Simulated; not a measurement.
# Cd2P2S6, a composed functional: a self-consistent calculation at fixed positions

Program: an electronic-structure code (development build), plane waves with its own PAW datasets. The cell is strained, with displaced atoms. It was generated, and needn't be a real material.

## Input

Lengths are in Å, energies in eV and positions fractional. Keys for the starting density, mixing and convergence are left out.

```yaml
crystal:
  lattice:
    - [3.013364, 5.313716, 0.050878]
    - [-2.962044, 5.284086, -0.000286]
    - [-2.925745, 1.781971, 6.277734]
  atoms:
    - { symbol: Cd, position: [0.31312, 0.401738, 0.943696] }
    - { symbol: Cd, position: [0.674149, 0.648437, 0.04633] }
    - { symbol: P, position: [0.138006, 0.829751, 0.209406] }
    - { symbol: P, position: [0.955833, 0.139738, 0.815387] }
    - { symbol: S, position: [0.789081, 0.132178, 0.248769] }
    - { symbol: S, position: [0.07778, 0.516312, 0.281644] }
    - { symbol: S, position: [0.417119, 0.863953, 0.275917] }
    - { symbol: S, position: [0.243527, 0.853975, 0.735897] }
    - { symbol: S, position: [0.880607, 0.482447, 0.721585] }
    - { symbol: S, position: [0.582351, 0.212672, 0.726857] }
kpoints:
  mp_grid: { grid: [4, 4, 3], shift: [0.5, 0.5, 0.0] }
magnetization:
  spin_polarized: false
scf:
  occupations: { method: fermi_dirac, width: 0.0714 }
  lower_state_search: "off"
hamiltonian:
  pseudopotentials: { kind: paw }
  xc: { exchange: r2scan, correlation: pbesol }
basis:
  ecutwfc: 500
```

## Result

- Free energy: -23530.1295 eV per cell, -2353.0130 eV per atom (its zero depends on the PAW datasets)
- Energy extrapolated to zero smearing: -23530.1295 eV per cell
- Valence electrons: 86
- k-points at the start of the run: 24
- Spin: not polarised

Electrons near each atom are the smooth valence density's integral over a sphere (radii in Å: Cd 1.40, P 1.39, S 1.32). The spheres may overlap, only waves up to 11 Å⁻¹ are summed, and the values aren't ionic charges.

| Atom | Electrons |
|---|---|
| Cd 1 | 18.82 |
| Cd 2 | 18.70 |
| P 3 | 5.58 |
| P 4 | 6.01 |
| S 5 | 5.50 |
| S 6 | 5.55 |
| S 7 | 5.62 |
| S 8 | 5.64 |
| S 9 | 5.97 |
| S 10 | 5.46 |

Long-wave Fourier components of the smooth valence density, as its integral over the cell times exp(-iG·r), in electrons:

| h k l | d, Å | Re | Im |
|---|---|---|---|
| 0 0 1 | 6.294 | 32.6 | 0.92 |
| 1 1 0 | 5.089 | -3.73 | -1.28 |
| 1 0 0 | 5.062 | -8.26 | -1.29 |
| 0 1 1 | 4.985 | -6.42 | -0.36 |
| 1 1 1 | 4.639 | -13.5 | 3.47 |
| 0 1 0 | 4.563 | -18.9 | 3.15 |
| 1 0 -1 | 4.535 | -17.5 | 0.63 |
| 1 0 1 | 3.538 | -4.82 | -0.84 |
| 1 1 -1 | 3.508 | -1.43 | -1.51 |
| 0 1 2 | 3.473 | -6.31 | 0.95 |
| 0 0 2 | 3.147 | 3.07 | 1.48 |
| 1 1 2 | 3.089 | -25.3 | 1.70 |
| 0 1 -1 | 3.067 | -26.7 | 5.54 |
| 2 1 0 | 3.054 | 23.9 | -2.99 |

This state isn't known to be the ground state.
